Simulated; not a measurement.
# CoPt2Cr, a composed functional: a self-consistent calculation at fixed positions

Program: an electronic-structure code (development build), plane waves with its own PAW datasets. The cell is strained, with displaced atoms. It was generated, and needn't be a real material.

## Input

Lengths are in Å, energies in eV and positions fractional. Keys for the starting density, mixing and convergence are left out.

```yaml
crystal:
  lattice:
    - [3.800007, -0.006606, 0.027463]
    - [-0.006606, 3.755383, 0.010774]
    - [0.026938, 0.010568, 3.596229]
  atoms:
    - { symbol: Co, position: [0.547501, 0.540963, 0.010983], spin: 3.0 }
    - { symbol: Pt, position: [0.005486, 0.52605, 0.504456] }
    - { symbol: Pt, position: [0.507502, 0.011941, 0.503599] }
    - { symbol: Cr, position: [0.996644, 0.033976, 0.978362], spin: -3.0 }
kpoints:
  mp_grid: { grid: [3, 3, 3], shift: [0, 0, 0] }
magnetization:
  spin_polarized: true
scf:
  occupations: { method: fermi_dirac }
hamiltonian:
  pseudopotentials: { kind: paw }
  xc: { preset: r2scan0, exx: 0.137 }
basis:
  ecutwfc: 500
```

## Result

The hybrid ran on the mesh above. Its free energy and density were then corrected to a 5×5×5 mesh, by adding the change that an r2SCAN run showed between the two meshes.

- Free energy: -33582.3749 eV per cell, -8395.5937 eV per atom (its zero depends on the PAW datasets)
- Valence electrons: 67
- k-points at the start of the run: 14
- Spin: collinear
- Total spin moment of the cell: about -1.1 μB

Electrons near each atom are the smooth valence density's integral over a sphere (radii in Å: Co 1.39, Pt 1.40, Cr 1.40). The spheres may overlap, only waves up to 11 Å⁻¹ are summed, and the values aren't ionic charges. The spin moments are the program's own, from other spheres that don't overlap.

| Atom | Electrons | Spin moment, μB |
|---|---|---|
| Co 1 | 16.92 | 2.19 |
| Pt 2 | 17.46 | 0.05 |
| Pt 3 | 17.47 | 0.06 |
| Cr 4 | 13.74 | -3.20 |

Long-wave Fourier components of the smooth valence density, as its integral over the cell times exp(-iG·r), in electrons:

| h k l | d, Å | Re | Im |
|---|---|---|---|
| 1 0 0 | 3.800 | -2.55 | 4.50 |
| 0 1 0 | 3.755 | -2.82 | 2.40 |
| 0 0 1 | 3.596 | -1.21 | 1.13 |
| 1 -1 0 | 2.676 | 0.93 | 0.01 |
| 1 1 0 | 2.666 | -0.56 | -4.80 |
| 1 0 1 | 2.631 | -2.43 | 5.49 |
| 0 1 1 | 2.605 | -2.64 | 2.20 |
| 1 0 -1 | 2.593 | -2.85 | 1.49 |
| 0 1 -1 | 2.590 | -3.47 | -1.51 |
| 1 1 1 | 2.157 | 29.5 | -9.00 |
| 1 -1 1 | 2.153 | 31.0 | 2.24 |
| 1 -1 -1 | 2.140 | 31.3 | 2.45 |
| 1 1 -1 | 2.127 | 29.5 | -8.86 |
| 2 0 0 | 1.900 | 25.4 | -5.84 |

This state isn't known to be the ground state.
